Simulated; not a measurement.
# YbSi2, r2SCAN: a self-consistent calculation at fixed positions

Program: an electronic-structure code (development build), plane waves with its own PAW datasets. The cell matches entry 1541295 of the Crystallography Open Database, at 1.001 times its volume per atom.

## Input

Lengths are in Å, energies in eV and positions fractional. Keys for the starting density, mixing and convergence are left out.

```yaml
crystal:
  lattice:
    - [1.881403, 3.258685, 0.0]
    - [-1.881403, 3.258685, 0.0]
    - [0.0, 0.0, 4.092985]
  atoms:
    - { symbol: Yb, position: [0.0, 0.0, 0.0] }
    - { symbol: Si, position: [0.3333, 0.3334, 0.5] }
    - { symbol: Si, position: [0.6666, 0.6667, 0.5] }
kpoints:
  mp_grid: { grid: [6, 6, 5], shift: [0.0, 0.0, 0.5] }
magnetization:
  spin_polarized: false
scf:
  occupations: { method: gaussian, width: 0.0149 }
  lower_state_search: standard
hamiltonian:
  pseudopotentials: { kind: paw }
  xc: r2scan
basis:
  ecutwfc: 500
```

## Result

- Free energy: -15085.1586 eV per cell, -5028.3862 eV per atom (its zero depends on the PAW datasets)
- Energy extrapolated to zero smearing: -15085.1585 eV per cell
- Valence electrons: 32
- k-points at the start of the run: 39
- Spin: not polarised

Electrons near each atom are the smooth valence density's integral over a sphere (radii in Å: Yb 1.40, Si 1.40). The spheres may overlap, only waves up to 11 Å⁻¹ are summed, and the values aren't ionic charges.

| Atom | Electrons |
|---|---|
| Yb 1 | 22.22 |
| Si 2 | 4.07 |
| Si 3 | 4.07 |

Long-wave Fourier components of the smooth valence density, as its integral over the cell times exp(-iG·r), in electrons:

| h k l | d, Å | Re | Im |
|---|---|---|---|
| 0 0 1 | 4.093 | 15.1 | 0.00 |
| 0 1 0 | 3.259 | 15.8 | 0.00 |
| 1 0 0 | 3.259 | 15.8 | 0.00 |
| 1 1 0 | 3.259 | 15.8 | 0.00 |
| 0 1 1 | 2.549 | 15.3 | 0.00 |
| 0 1 -1 | 2.549 | 15.3 | 0.00 |
| 1 0 1 | 2.549 | 15.3 | 0.00 |
| 1 0 -1 | 2.549 | 15.3 | 0.00 |
| 1 1 1 | 2.549 | 15.3 | 0.00 |
| 1 1 -1 | 2.549 | 15.3 | 0.00 |
| 0 0 2 | 2.046 | 12.3 | 0.00 |
| 1 -1 0 | 1.881 | 10.9 | 0.00 |
| 1 2 0 | 1.881 | 10.9 | 0.00 |
| 2 1 0 | 1.881 | 10.9 | 0.00 |

This state isn't known to be the ground state.
